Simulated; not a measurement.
# O6Li2I2, r2SCAN: a self-consistent calculation at fixed positions

Program: an electronic-structure code (development build), plane waves with its own PAW datasets. The cell matches entry 2310421 of the Crystallography Open Database, at 0.979 times its volume per atom.

## Input

Lengths are in Å, energies in eV and positions fractional. Keys for the starting density, mixing and convergence are left out.

```yaml
crystal:
  lattice:
    - [5.440151, 0.0, 0.0]
    - [-2.720075, 4.711312, 0.0]
    - [0.0, 0.0, 5.134279]
  atoms:
    - { symbol: O, position: [0.3425, 0.094, 0.9152] }
    - { symbol: O, position: [0.2485, 0.3425, 0.4152] }
    - { symbol: O, position: [0.906, 0.2485, 0.9152] }
    - { symbol: O, position: [0.6575, 0.906, 0.4152] }
    - { symbol: O, position: [0.7515, 0.6575, 0.9152] }
    - { symbol: O, position: [0.094, 0.7515, 0.4152] }
    - { symbol: Li, position: [0.0, 0.0, 0.661] }
    - { symbol: Li, position: [0.0, 0.0, 0.161] }
    - { symbol: I, position: [0.3333, 0.6667, 0.25] }
    - { symbol: I, position: [0.6666, 0.3333, 0.75] }
kpoints:
  mp_grid: { grid: [4, 4, 4], shift: [0.0, 0.0, 0.5] }
magnetization:
  spin_polarized: false
scf:
  occupations: { method: fermi_dirac }
  lower_state_search: "off"
hamiltonian:
  pseudopotentials: { kind: paw }
  xc: r2scan
basis:
  ecutwfc: 500
```

## Result

- Free energy: -18872.1565 eV per cell, -1887.2156 eV per atom (its zero depends on the PAW datasets)
- Energy extrapolated to zero smearing: -18872.1565 eV per cell
- Valence electrons: 76
- k-points at the start of the run: 32
- Spin: not polarised

Electrons near each atom are the smooth valence density's integral over a sphere (radii in Å: O 0.95, Li 1.40, I 1.40). The spheres may overlap, only waves up to 11 Å⁻¹ are summed, and the values aren't ionic charges.

| Atom | Electrons |
|---|---|
| O 1 | 5.80 |
| O 2 | 5.80 |
| O 3 | 5.80 |
| O 4 | 5.80 |
| O 5 | 5.80 |
| O 6 | 5.80 |
| Li 7 | 3.27 |
| Li 8 | 3.27 |
| I 9 | 16.14 |
| I 10 | 16.14 |

Long-wave Fourier components of the smooth valence density, as its integral over the cell times exp(-iG·r), in electrons:

| h k l | d, Å | Re | Im |
|---|---|---|---|
| 0 1 0 | 4.711 | -5.23 | 0.00 |
| 1 0 0 | 4.711 | -5.24 | 0.00 |
| 1 -1 0 | 4.711 | -5.24 | 0.00 |
| 0 1 1 | 3.471 | 22.5 | -5.96 |
| 0 1 -1 | 3.471 | -22.5 | -5.96 |
| 1 0 1 | 3.471 | -22.5 | 5.95 |
| 1 0 -1 | 3.471 | 22.5 | 5.97 |
| 1 -1 1 | 3.471 | 22.5 | -5.95 |
| 1 -1 -1 | 3.471 | -22.5 | -5.97 |
| 1 1 0 | 2.720 | 11.6 | 0.01 |
| 1 -2 0 | 2.720 | 11.6 | 0.01 |
| 2 -1 0 | 2.720 | 11.6 | 0.01 |
| 0 0 2 | 2.567 | -7.06 | 17.8 |
| 1 1 1 | 2.404 | 6.83 | -11.4 |

This state isn't known to be the ground state.
